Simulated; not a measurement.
# Rh3LaB, r2SCAN: a self-consistent calculation at fixed positions

Program: an electronic-structure code (development build), plane waves with its own PAW datasets. The cell is strained, with displaced atoms. It was generated, and needn't be a real material.

## Input

Lengths are in Å, energies in eV and positions fractional. Keys for the starting density, mixing and convergence are left out.

```yaml
crystal:
  lattice:
    - [4.227874, 0.077902, -0.181243]
    - [0.077902, 4.263984, -0.020649]
    - [-0.181243, -0.020649, 4.365163]
  atoms:
    - { symbol: Rh, position: [0.008981, 0.473758, 0.49259] }
    - { symbol: Rh, position: [0.476678, 0.956965, 0.490755] }
    - { symbol: Rh, position: [0.483373, 0.516147, 0.99448] }
    - { symbol: La, position: [0.98747, 0.007537, 0.002483] }
    - { symbol: B, position: [0.530371, 0.471996, 0.499362] }
kpoints:
  mp_grid: { grid: [4, 4, 4], shift: [0.5, 0.0, 0.5] }
magnetization:
  spin_polarized: false
scf:
  occupations: { method: fermi_dirac }
  lower_state_search: "off"
hamiltonian:
  pseudopotentials: { kind: paw }
  xc: r2scan
basis:
  ecutwfc: 500
```

## Result

- Free energy: -25670.4386 eV per cell, -5134.0877 eV per atom (its zero depends on the PAW datasets)
- Energy extrapolated to zero smearing: -25670.3825 eV per cell
- Valence electrons: 65
- k-points at the start of the run: 32
- Spin: not polarised

Electrons near each atom are the smooth valence density's integral over a sphere (radii in Å: Rh 1.40, La 1.40, B 1.15). The spheres may overlap, only waves up to 11 Å⁻¹ are summed, and the values aren't ionic charges.

| Atom | Electrons |
|---|---|
| Rh 1 | 16.49 |
| Rh 2 | 16.46 |
| Rh 3 | 16.41 |
| La 4 | 8.36 |
| B 5 | 3.20 |

Long-wave Fourier components of the smooth valence density, as its integral over the cell times exp(-iG·r), in electrons:

| h k l | d, Å | Re | Im |
|---|---|---|---|
| 0 0 1 | 4.353 | -9.00 | -1.06 |
| 0 1 0 | 4.262 | -9.20 | 2.10 |
| 1 0 0 | 4.215 | -8.77 | -3.21 |
| 1 0 -1 | 3.164 | -5.42 | 1.47 |
| 0 1 -1 | 3.056 | -5.18 | 0.57 |
| 1 1 0 | 3.052 | -4.41 | -5.51 |
| 0 1 1 | 3.034 | -5.10 | -0.53 |
| 1 -1 0 | 2.944 | -5.44 | 5.80 |
| 1 0 1 | 2.908 | -5.62 | 0.74 |
| 1 1 -1 | 2.581 | 29.2 | 3.74 |
| 1 -1 -1 | 2.502 | 28.2 | -1.75 |
| 1 1 1 | 2.425 | 26.6 | 5.72 |
| 1 -1 1 | 2.380 | 26.6 | 0.55 |
| 0 0 2 | 2.177 | 25.0 | 2.05 |

This state isn't known to be the ground state.
